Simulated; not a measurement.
# Pt4Sm4Sb4, r2SCAN: a self-consistent calculation at fixed positions

Program: an electronic-structure code (development build), plane waves with its own PAW datasets. The cell is a known structure type with other elements put in, at an estimated volume. It was generated, and needn't be a real material.

## Input

Lengths are in Å, energies in eV and positions fractional. Keys for the starting density, mixing and convergence are left out.

```yaml
crystal:
  lattice:
    - [6.771807, 0.0, 0.0]
    - [0.0, 6.771807, 0.0]
    - [0.0, 0.0, 6.771807]
  atoms:
    - { symbol: Pt, position: [0.41819, 0.41819, 0.41819] }
    - { symbol: Pt, position: [0.08181, 0.58181, 0.91819] }
    - { symbol: Pt, position: [0.91819, 0.08181, 0.58181] }
    - { symbol: Pt, position: [0.58181, 0.91819, 0.08181] }
    - { symbol: Sm, position: [0.13207, 0.13207, 0.13207] }
    - { symbol: Sm, position: [0.36793, 0.86793, 0.63207] }
    - { symbol: Sm, position: [0.63207, 0.36793, 0.86793] }
    - { symbol: Sm, position: [0.86793, 0.63207, 0.36793] }
    - { symbol: Sb, position: [0.83351, 0.83351, 0.83351] }
    - { symbol: Sb, position: [0.66649, 0.16649, 0.33351] }
    - { symbol: Sb, position: [0.33351, 0.66649, 0.16649] }
    - { symbol: Sb, position: [0.16649, 0.33351, 0.66649] }
kpoints:
  mp_grid: { grid: [3, 3, 3], shift: [0.0, 0.0, 0.0] }
magnetization:
  spin_polarized: false
scf:
  occupations: { method: fermi_dirac, width: 0.0817 }
  lower_state_search: standard
hamiltonian:
  pseudopotentials: { kind: paw }
  xc: r2scan
basis:
  ecutwfc: 500
```

## Result

- Free energy: -109166.8123 eV per cell, -9097.2344 eV per atom (its zero depends on the PAW datasets)
- Energy extrapolated to zero smearing: -109166.6079 eV per cell
- Valence electrons: 196
- k-points at the start of the run: 14 (the crystal's symmetry wasn't imposed)
- Spin: not polarised

Electrons near each atom are the smooth valence density's integral over a sphere (radii in Å: Pt 1.40, Sm 1.40, Sb 1.40). The spheres may overlap, only waves up to 11 Å⁻¹ are summed, and the values aren't ionic charges.

| Atom | Electrons |
|---|---|
| Pt 1 | 17.32 |
| Pt 2 | 17.32 |
| Pt 3 | 17.32 |
| Pt 4 | 17.32 |
| Sm 5 | 13.61 |
| Sm 6 | 13.61 |
| Sm 7 | 13.61 |
| Sm 8 | 13.61 |
| Sb 9 | 13.51 |
| Sb 10 | 13.51 |
| Sb 11 | 13.51 |
| Sb 12 | 13.51 |

Long-wave Fourier components of the smooth valence density, as the integral over the cell of the density times exp(-iG·r), in electrons:

| h k l | d, Å | Re | Im |
|---|---|---|---|
| 0 1 1 | 4.788 | 0.01 | 21.7 |
| 0 1 -1 | 4.788 | -0.01 | 21.7 |
| 1 0 1 | 4.788 | 0.00 | 21.7 |
| 1 0 -1 | 4.788 | 0.00 | -21.7 |
| 1 1 0 | 4.788 | 0.00 | 21.7 |
| 1 -1 0 | 4.788 | 0.00 | 21.7 |
| 1 1 1 | 3.910 | -16.7 | -4.31 |
| 1 1 -1 | 3.910 | -16.7 | 4.31 |
| 1 -1 1 | 3.910 | -16.7 | 4.29 |
| 1 -1 -1 | 3.910 | -16.7 | -4.29 |
| 0 0 2 | 3.386 | 2.09 | 0.01 |
| 0 2 0 | 3.386 | 2.08 | 0.00 |
| 2 0 0 | 3.386 | 2.08 | 0.00 |
| 0 1 2 | 3.028 | -0.01 | -40.8 |

This state isn't known to be the ground state. Spin polarisation was switched off, and a magnetic state may lie much lower.
